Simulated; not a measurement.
# NRb2Cl6, r2SCAN: a self-consistent calculation at fixed positions

Program: an electronic-structure code (development build), plane waves with its own PAW datasets. The cell is a known structure type with other elements put in, at an estimated volume. It was generated, and needn't be a real material.

## Input

Lengths are in Å, energies in eV and positions fractional. Keys for the starting density, mixing and convergence are left out.

```yaml
crystal:
  lattice:
    - [0.0, 4.858215, 4.858215]
    - [4.858215, 0.0, 4.858215]
    - [4.858215, 4.858215, 0.0]
  atoms:
    - { symbol: "N", position: [0.0, 0.0, 0.0] }
    - { symbol: Rb, position: [0.25, 0.25, 0.25] }
    - { symbol: Rb, position: [0.75, 0.75, 0.75] }
    - { symbol: Cl, position: [0.76, 0.24, 0.24] }
    - { symbol: Cl, position: [0.24, 0.76, 0.24] }
    - { symbol: Cl, position: [0.24, 0.76, 0.76] }
    - { symbol: Cl, position: [0.76, 0.24, 0.76] }
    - { symbol: Cl, position: [0.24, 0.24, 0.76] }
    - { symbol: Cl, position: [0.76, 0.76, 0.24] }
kpoints:
  mp_grid: { grid: [3, 3, 3], shift: [0.0, 0.0, 0.0] }
magnetization:
  spin_polarized: false
scf:
  occupations: { method: tetrahedron }
  lower_state_search: "off"
hamiltonian:
  pseudopotentials: { kind: paw }
  xc: r2scan
basis:
  ecutwfc: 500
```

## Result

- Free energy: -13446.1505 eV per cell, -1494.0167 eV per atom (its zero depends on the PAW datasets)
- Valence electrons: 65
- k-points at the start of the run: 4
- Spin: not polarised

Electrons near each atom are the smooth valence density's integral over a sphere (radii in Å: N 1.02, Rb 1.40, Cl 1.28). The spheres may overlap, only waves up to 11 Å⁻¹ are summed, and the values aren't ionic charges.

| Atom | Electrons |
|---|---|
| N 1 | 4.09 |
| Rb 2 | 7.46 |
| Rb 3 | 7.46 |
| Cl 4 | 6.04 |
| Cl 5 | 6.04 |
| Cl 6 | 6.04 |
| Cl 7 | 6.04 |
| Cl 8 | 6.04 |
| Cl 9 | 6.04 |

Long-wave Fourier components of the smooth valence density, as its integral over the cell times exp(-iG·r), in electrons:

| h k l | d, Å | Re | Im |
|---|---|---|---|
| 0 0 1 | 5.610 | 6.44 | 0.00 |
| 0 1 0 | 5.610 | 6.44 | 0.00 |
| 1 0 0 | 5.610 | 6.44 | 0.00 |
| 1 1 1 | 5.610 | 6.44 | 0.00 |
| 0 1 1 | 4.858 | 2.09 | 0.00 |
| 1 0 1 | 4.858 | 2.09 | 0.00 |
| 1 1 0 | 4.858 | 2.09 | 0.00 |
| 1 2 1 | 3.435 | 4.93 | 0.00 |
| 2 1 1 | 3.435 | 4.93 | 0.00 |
| 0 1 -1 | 3.435 | 4.93 | 0.00 |
| 1 0 -1 | 3.435 | 4.93 | 0.00 |
| 1 1 2 | 3.435 | 4.93 | 0.00 |
| 1 -1 0 | 3.435 | 4.93 | 0.00 |
| 0 1 2 | 2.930 | 2.58 | 0.00 |

This state isn't known to be the ground state.
